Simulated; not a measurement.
# Li2PbSiS4, a composed functional: a self-consistent calculation at fixed positions

Program: an electronic-structure code (development build), plane waves with its own PAW datasets. The cell is strained, with displaced atoms. It was generated, and needn't be a real material.

## Input

Lengths are in Å, energies in eV and positions fractional. Keys for the starting density, mixing and convergence are left out.

```yaml
crystal:
  lattice:
    - [-3.2294, 3.225314, 3.902044]
    - [3.224182, -3.21467, 3.88879]
    - [3.256068, 3.241338, -3.89315]
  atoms:
    - { symbol: Li, position: [0.753441, 0.25457, 0.489817] }
    - { symbol: Li, position: [0.252453, 0.740152, 0.485199] }
    - { symbol: Pb, position: [0.52066, 0.501179, 0.016675] }
    - { symbol: Si, position: [0.997759, 0.028175, 0.981999] }
    - { symbol: S, position: [0.336036, 0.339905, 0.385824] }
    - { symbol: S, position: [0.655964, 0.016546, 0.977903] }
    - { symbol: S, position: [0.944823, 0.979793, 0.603258] }
    - { symbol: S, position: [0.038299, 0.641203, 0.010431] }
kpoints:
  mp_grid: { grid: [4, 4, 4], shift: [0.5, 0.5, 0.5] }
magnetization:
  spin_polarized: false
scf:
  occupations: { method: methfessel_paxton, width: 0.015 }
  lower_state_search: "off"
hamiltonian:
  pseudopotentials: { kind: paw }
  xc: { exchange: r2scan, correlation: pbesol }
basis:
  ecutwfc: 500
```

## Result

- Free energy: -16630.7557 eV per cell, -2078.8445 eV per atom (its zero depends on the PAW datasets)
- Energy extrapolated to zero smearing: -16630.7557 eV per cell
- Valence electrons: 48
- k-points at the start of the run: 32
- Spin: not polarised

Electrons near each atom are the smooth valence density's integral over a sphere (radii in Å: Li 1.40, Pb 1.40, Si 1.40, S 1.32). The spheres may overlap, only waves up to 11 Å⁻¹ are summed, and the values aren't ionic charges.

| Atom | Electrons |
|---|---|
| Li 1 | 2.81 |
| Li 2 | 2.85 |
| Pb 3 | 11.74 |
| Si 4 | 4.10 |
| S 5 | 5.51 |
| S 6 | 5.56 |
| S 7 | 5.55 |
| S 8 | 5.35 |

Long-wave Fourier components of the smooth valence density, as its integral over the cell times exp(-iG·r), in electrons:

| h k l | d, Å | Re | Im |
|---|---|---|---|
| 1 0 -1 | 4.985 | -3.80 | 0.93 |
| 1 0 0 | 4.982 | -4.34 | 1.72 |
| 0 1 0 | 4.979 | -4.82 | -0.53 |
| 0 1 -1 | 4.969 | -5.82 | -1.33 |
| 0 0 1 | 4.596 | 9.70 | -1.10 |
| 1 -1 0 | 4.559 | 9.95 | 1.08 |
| 1 1 -1 | 3.895 | 0.94 | -0.54 |
| 1 -1 -1 | 3.240 | 4.78 | -0.26 |
| 1 -1 1 | 3.233 | 2.94 | -1.71 |
| 1 1 0 | 2.973 | 10.7 | 7.18 |
| 1 1 -2 | 2.970 | 11.6 | 8.50 |
| 2 0 -1 | 2.966 | 11.7 | -10.1 |
| 0 2 -1 | 2.957 | 11.6 | -8.02 |
| 0 1 1 | 2.723 | -7.16 | 5.97 |

This state isn't known to be the ground state.
